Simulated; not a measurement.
# Br2INLi6, r2SCAN: a self-consistent calculation at fixed positions

Program: an electronic-structure code (development build), plane waves with its own PAW datasets. The cell is a crystal's, with a point defect. It was generated, and needn't be a real material.

## Input

Lengths are in Å, energies in eV and positions fractional. Keys for the starting density, mixing and convergence are left out.

```yaml
crystal:
  lattice:
    - [0.122856, 4.543604, 4.520315]
    - [4.659844, 0.076347, 4.566823]
    - [4.645932, 4.5762, 0.090259]
  atoms:
    - { symbol: Br, position: [0.97597, 0.024655, 0.966646] }
    - { symbol: I, position: [0.762417, 0.744042, 0.741231] }
    - { symbol: Br, position: [0.233102, 0.234394, 0.260028] }
    - { symbol: "N", position: [0.491651, 0.525543, 0.485142] }
    - { symbol: Li, position: [0.679697, 0.303683, 0.69246] }
    - { symbol: Li, position: [0.655918, 0.332779, 0.332909] }
    - { symbol: Li, position: [0.314687, 0.689493, 0.286924] }
    - { symbol: Li, position: [0.303538, 0.678267, 0.699861] }
    - { symbol: Li, position: [0.679534, 0.683353, 0.308455] }
    - { symbol: Li, position: [0.356667, 0.310453, 0.671704] }
kpoints:
  mp_grid: { grid: [4, 4, 4], shift: [0.5, 0.5, 0.0] }
magnetization:
  spin_polarized: false
scf:
  occupations: { method: fermi_dirac, width: 0.0403 }
  lower_state_search: "off"
hamiltonian:
  pseudopotentials: { kind: paw }
  xc: r2scan
basis:
  ecutwfc: 500
```

## Result

- Free energy: -14737.6155 eV per cell, -1473.7616 eV per atom (its zero depends on the PAW datasets)
- Energy extrapolated to zero smearing: -14737.6155 eV per cell
- Valence electrons: 54
- k-points at the start of the run: 32
- Spin: not polarised

Electrons near each atom are the smooth valence density's integral over a sphere (radii in Å: Br 1.40, I 1.40, N 1.02, Li 1.40). The spheres may overlap, only waves up to 11 Å⁻¹ are summed, and the values aren't ionic charges.

| Atom | Electrons |
|---|---|
| Br 1 | 6.13 |
| I 2 | 15.14 |
| Br 3 | 6.07 |
| N 4 | 5.29 |
| Li 5 | 3.32 |
| Li 6 | 3.94 |
| Li 7 | 3.41 |
| Li 8 | 3.48 |
| Li 9 | 4.01 |
| Li 10 | 3.93 |

Long-wave Fourier components of the smooth valence density, as its integral over the cell times exp(-iG·r), in electrons:

| h k l | d, Å | Re | Im |
|---|---|---|---|
| 1 1 1 | 5.349 | -6.32 | -7.69 |
| 0 1 0 | 5.231 | -5.28 | 8.74 |
| 0 0 1 | 5.210 | -6.06 | 9.36 |
| 1 0 0 | 5.161 | -4.48 | 9.25 |
| 0 1 1 | 4.589 | -2.34 | -0.33 |
| 1 0 1 | 4.521 | -3.30 | 2.13 |
| 1 1 0 | 4.497 | -2.08 | -0.17 |
| 1 2 1 | 3.261 | 20.8 | 1.45 |
| 1 1 2 | 3.259 | 19.8 | 2.62 |
| 2 1 1 | 3.203 | 20.4 | 1.80 |
| 1 -1 0 | 3.183 | 19.8 | -0.20 |
| 0 1 -1 | 3.174 | 19.0 | -1.34 |
| 1 0 -1 | 3.165 | 20.3 | -1.58 |
| 1 2 2 | 2.802 | -1.04 | 7.09 |

This state isn't known to be the ground state.
